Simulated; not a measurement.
# Ba2Co2S4, r2SCAN: a self-consistent calculation at fixed positions

Program: an electronic-structure code (development build), plane waves with its own PAW datasets. The cell is strained, with displaced atoms. It was generated, and needn't be a real material.

## Input

Lengths are in Å, energies in eV and positions fractional. Keys for the starting density, mixing and convergence are left out.

```yaml
crystal:
  lattice:
    - [4.695595, 0.02443, -0.009456]
    - [0.02443, 4.644211, 0.010904]
    - [-0.01851, 0.021346, 9.098938]
  atoms:
    - { symbol: Ba, position: [0.202714, 0.270912, 0.72594] }
    - { symbol: Ba, position: [0.737016, 0.740671, 0.314201] }
    - { symbol: Co, position: [0.263788, 0.221757, 0.093983] }
    - { symbol: Co, position: [0.750575, 0.771994, 0.924892] }
    - { symbol: S, position: [0.242737, 0.268514, 0.321673] }
    - { symbol: S, position: [0.744881, 0.767981, 0.654983] }
    - { symbol: S, position: [0.716551, 0.216791, 0.994036] }
    - { symbol: S, position: [0.220127, 0.731863, 0.975417] }
kpoints:
  mp_grid: { grid: [4, 4, 2], shift: [0.5, 0.5, 0.0] }
magnetization:
  spin_polarized: false
scf:
  occupations: { method: cold, width: 0.1207 }
  lower_state_search: "off"
hamiltonian:
  pseudopotentials: { kind: paw }
  xc: r2scan
basis:
  ecutwfc: 500
```

## Result

- Free energy: -25824.0415 eV per cell, -3228.0052 eV per atom (its zero depends on the PAW datasets)
- Energy extrapolated to zero smearing: -25824.0439 eV per cell
- Valence electrons: 78
- k-points at the start of the run: 16
- Spin: not polarised

Electrons near each atom are the smooth valence density's integral over a sphere (radii in Å: Ba 1.40, Co 1.39, S 1.32). The spheres may overlap, only waves up to 11 Å⁻¹ are summed, and the values aren't ionic charges.

| Atom | Electrons |
|---|---|
| Ba 1 | 7.33 |
| Ba 2 | 7.31 |
| Co 3 | 16.67 |
| Co 4 | 16.67 |
| S 5 | 5.47 |
| S 6 | 5.29 |
| S 7 | 5.40 |
| S 8 | 5.35 |

Long-wave Fourier components of the smooth valence density, as the integral over the cell of the density times exp(-iG·r), in electrons:

| h k l | d, Å | Re | Im |
|---|---|---|---|
| 0 0 1 | 9.099 | 28.8 | -0.40 |
| 1 0 0 | 4.695 | 0.03 | 0.27 |
| 0 1 0 | 4.644 | 3.91 | 0.20 |
| 0 0 2 | 4.549 | 8.39 | 1.72 |
| 1 0 -1 | 4.179 | 9.86 | -3.48 |
| 1 0 1 | 4.166 | -12.1 | 1.56 |
| 0 1 1 | 4.144 | -7.11 | -1.06 |
| 0 1 -1 | 4.128 | 15.9 | -0.75 |
| 1 1 0 | 3.319 | -34.7 | 2.19 |
| 1 -1 0 | 3.285 | 33.3 | 0.77 |
| 1 0 -2 | 3.274 | 19.2 | 3.68 |
| 1 0 2 | 3.261 | -22.0 | 5.37 |
| 0 1 2 | 3.257 | -18.8 | 3.05 |
| 0 1 -2 | 3.242 | 24.7 | 5.72 |

This state isn't known to be the ground state. Spin polarisation was switched off, and a magnetic state may lie much lower.
